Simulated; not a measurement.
# Y, PBE: a self-consistent calculation at fixed positions

Program: an electronic-structure code (development build), plane waves with its own PAW datasets. The system is an isolated atom, molecule or cluster in a periodic box.

## Input

Lengths are in Å, energies in eV and positions fractional. Keys for the starting density, mixing and convergence are left out.

```yaml
crystal:
  lattice:
    - [9.10993, 0.0, 0.0]
    - [0.0, 9.855433, 0.0]
    - [0.0, 0.0, 9.831096]
  atoms:
    - { symbol: "Y", position: [0.5, 0.5, 0.5], spin: 1.0 }
kpoints:
  mp_grid: { grid: [1, 1, 1], shift: [0.0, 0.0, 0.0] }
magnetization:
  spin_polarized: true
scf:
  occupations: { method: fermi_dirac }
hamiltonian:
  pseudopotentials: { kind: paw }
  xc: pbe
basis:
  ecutwfc: 420
```

## Result

- Free energy: -3844.5627 eV per cell, -3844.5627 eV per atom (its zero depends on the PAW datasets)
- Energy extrapolated to zero smearing: -3844.5135 eV per cell
- Valence electrons: 11
- k-points at the start of the run: 1
- Spin: collinear
- Total spin moment of the cell: about 1.0 μB

Electrons near each atom are the smooth valence density's integral over a sphere (radii in Å: Y 1.40). The spheres may overlap, only waves up to 11 Å⁻¹ are summed, and the values aren't ionic charges. The spin moments are the program's own, from other spheres that don't overlap.

| Atom | Electrons | Spin moment, μB |
|---|---|---|
| Y 1 | 8.70 | 0.96 |

Long-wave Fourier components of the smooth valence density, as its integral over the cell times exp(-iG·r), in electrons:

| h k l | d, Å | Re | Im |
|---|---|---|---|
| 0 1 0 | 9.855 | -9.93 | 0.00 |
| 0 0 1 | 9.831 | -9.92 | 0.00 |
| 1 0 0 | 9.110 | -9.77 | 0.00 |
| 0 1 1 | 6.960 | 9.04 | 0.00 |
| 0 1 -1 | 6.960 | 9.04 | 0.00 |
| 1 1 0 | 6.690 | 8.95 | 0.00 |
| 1 -1 0 | 6.690 | 8.95 | 0.00 |
| 1 0 1 | 6.682 | 8.94 | 0.00 |
| 1 0 -1 | 6.682 | 8.94 | 0.00 |
| 1 1 1 | 5.531 | -8.24 | 0.00 |
| 1 1 -1 | 5.531 | -8.24 | 0.00 |
| 1 -1 1 | 5.531 | -8.24 | 0.00 |
| 1 -1 -1 | 5.531 | -8.24 | 0.00 |
| 0 2 0 | 4.928 | 7.80 | 0.00 |

This state isn't known to be the ground state.
